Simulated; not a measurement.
# Ag2O2Ni, a composed functional: a self-consistent calculation at fixed positions

Program: an electronic-structure code (development build), plane waves with its own PAW datasets. The cell matches entry 1528977 of the Crystallography Open Database, at 1.017 times its volume per atom.

## Input

Lengths are in Å, energies in eV and positions fractional. Keys for the starting density, mixing and convergence are left out.

```yaml
crystal:
  lattice:
    - [1.4654941, 0.84610427, 8.07499364]
    - [-1.4654941, 0.84610427, 8.07499364]
    - [0.0, -1.69220853, 8.07499364]
  atoms:
    - { symbol: Ag, position: [0.2137, 0.2137, 0.2137], spin: 0.0 }
    - { symbol: Ag, position: [0.7863, 0.7863, 0.7863], spin: 0.0 }
    - { symbol: O, position: [0.3762, 0.3762, 0.3762], spin: 0.0 }
    - { symbol: O, position: [0.6238, 0.6238, 0.6238], spin: 0.0 }
    - { symbol: Ni, position: [0.0, 0.0, 0.0], spin: 2.0 }
kpoints:
  mp_grid: { grid: [7, 7, 7], shift: [0, 0, 0] }
magnetization:
  spin_polarized: true
scf:
  occupations: { method: fermi_dirac }
hamiltonian:
  pseudopotentials: { kind: paw }
  xc:
    exchange: hjs_pbesol
    correlation: pbesol
    exx: { coeff: 0.161, omega: 0.287 }
basis:
  ecutwfc: 420
```

## Result

- Free energy: -22003.6584 eV per cell, -4400.7317 eV per atom (its zero depends on the PAW datasets)
- Energy extrapolated to zero smearing: -22003.6267 eV per cell
- Valence electrons: 68
- k-points at the start of the run: 44
- Spin: collinear
- Total spin moment of the cell: about 1.2 μB

Electrons near each atom are the smooth valence density's integral over a sphere (radii in Å: Ag 1.40, O 0.95, Ni 1.38). The spheres may overlap, only waves up to 11 Å⁻¹ are summed, and the values aren't ionic charges. The spin moments are the program's own, from other spheres that don't overlap.

| Atom | Electrons | Spin moment, μB |
|---|---|---|
| Ag 1 | 18.01 | 0.01 |
| Ag 2 | 18.01 | 0.01 |
| O 3 | 5.61 | -0.04 |
| O 4 | 5.61 | -0.04 |
| Ni 5 | 18.20 | 1.12 |

Long-wave Fourier components of the smooth valence density, as its integral over the cell times exp(-iG·r), in electrons:

| h k l | d, Å | Re | Im |
|---|---|---|---|
| 1 1 1 | 8.075 | 2.59 | 0.00 |
| 2 2 2 | 4.037 | 8.72 | 0.00 |
| 3 3 3 | 2.692 | 27.0 | 0.00 |
| 0 1 0 | 2.525 | 11.7 | 0.00 |
| 1 0 0 | 2.525 | 11.7 | 0.00 |
| 0 0 1 | 2.525 | 11.7 | 0.00 |
| 0 1 1 | 2.484 | -7.06 | 0.00 |
| 1 0 1 | 2.484 | -7.06 | 0.00 |
| 1 1 0 | 2.484 | -7.06 | 0.00 |
| 1 2 1 | 2.341 | 16.9 | 0.00 |
| 2 1 1 | 2.341 | 16.9 | 0.00 |
| 1 1 2 | 2.341 | 16.9 | 0.00 |
| 1 2 2 | 2.248 | 34.1 | 0.00 |
| 2 1 2 | 2.248 | 34.1 | 0.00 |

This state isn't known to be the ground state.
